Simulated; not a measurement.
# La2Ir2Sn2, r2SCAN: a self-consistent calculation at fixed positions

Program: an electronic-structure code (development build), plane waves with its own PAW datasets. The cell is a known structure type with other elements put in, then strained and with its atoms displaced. It was generated, and needn't be a real material.

## Input

Lengths are in Å, energies in eV and positions fractional. Keys for the starting density, mixing and convergence are left out.

```yaml
crystal:
  lattice:
    - [4.268481, 0.007517, 0.107169]
    - [-2.127731, 3.958406, 0.037271]
    - [0.204889, 0.200572, 8.387199]
  atoms:
    - { symbol: La, position: [0.981236, 0.984831, 0.006658] }
    - { symbol: La, position: [0.985609, 0.007442, 0.497942] }
    - { symbol: Ir, position: [0.328982, 0.685887, 0.252572] }
    - { symbol: Ir, position: [0.703328, 0.349738, 0.739352] }
    - { symbol: Sn, position: [0.289723, 0.610973, 0.78273] }
    - { symbol: Sn, position: [0.648091, 0.307608, 0.266114] }
kpoints:
  mp_grid: { grid: [5, 5, 2], shift: [0.0, 0.5, 0.5] }
magnetization:
  spin_polarized: false
scf:
  occupations: { method: gaussian, width: 0.1831 }
  lower_state_search: "off"
hamiltonian:
  pseudopotentials: { kind: paw }
  xc: r2scan
basis:
  ecutwfc: 500
```

## Result

- Free energy: -48506.7502 eV per cell, -8084.4584 eV per atom (its zero depends on the PAW datasets)
- Energy extrapolated to zero smearing: -48506.7022 eV per cell
- Valence electrons: 84
- k-points at the start of the run: 25
- Spin: not polarised

Electrons near each atom are the smooth valence density's integral over a sphere (radii in Å: La 1.40, Ir 1.40, Sn 1.40). The spheres may overlap, only waves up to 11 Å⁻¹ are summed, and the values aren't ionic charges.

| Atom | Electrons |
|---|---|
| La 1 | 8.23 |
| La 2 | 8.23 |
| Ir 3 | 16.17 |
| Ir 4 | 16.25 |
| Sn 5 | 12.82 |
| Sn 6 | 12.69 |

Long-wave Fourier components of the smooth valence density, as its integral over the cell times exp(-iG·r), in electrons:

| h k l | d, Å | Re | Im |
|---|---|---|---|
| 0 0 1 | 8.373 | 0.00 | -0.76 |
| 0 0 2 | 4.186 | -32.9 | 4.57 |
| 0 1 0 | 3.959 | -11.7 | -1.25 |
| 1 0 0 | 3.757 | -6.36 | 0.52 |
| 1 -1 0 | 3.752 | -13.2 | 1.30 |
| 0 1 1 | 3.645 | 5.05 | -3.02 |
| 0 1 -1 | 3.516 | -6.13 | 9.52 |
| 1 0 1 | 3.515 | -4.63 | 2.14 |
| 1 -1 1 | 3.451 | 2.50 | 3.32 |
| 1 -1 -1 | 3.397 | -1.87 | 1.44 |
| 1 0 -1 | 3.347 | 5.09 | -7.95 |
| 0 1 2 | 2.946 | 23.8 | -0.96 |
| 1 0 2 | 2.892 | 24.5 | -0.90 |
| 1 -1 2 | 2.824 | 23.0 | -1.20 |

This state isn't known to be the ground state.
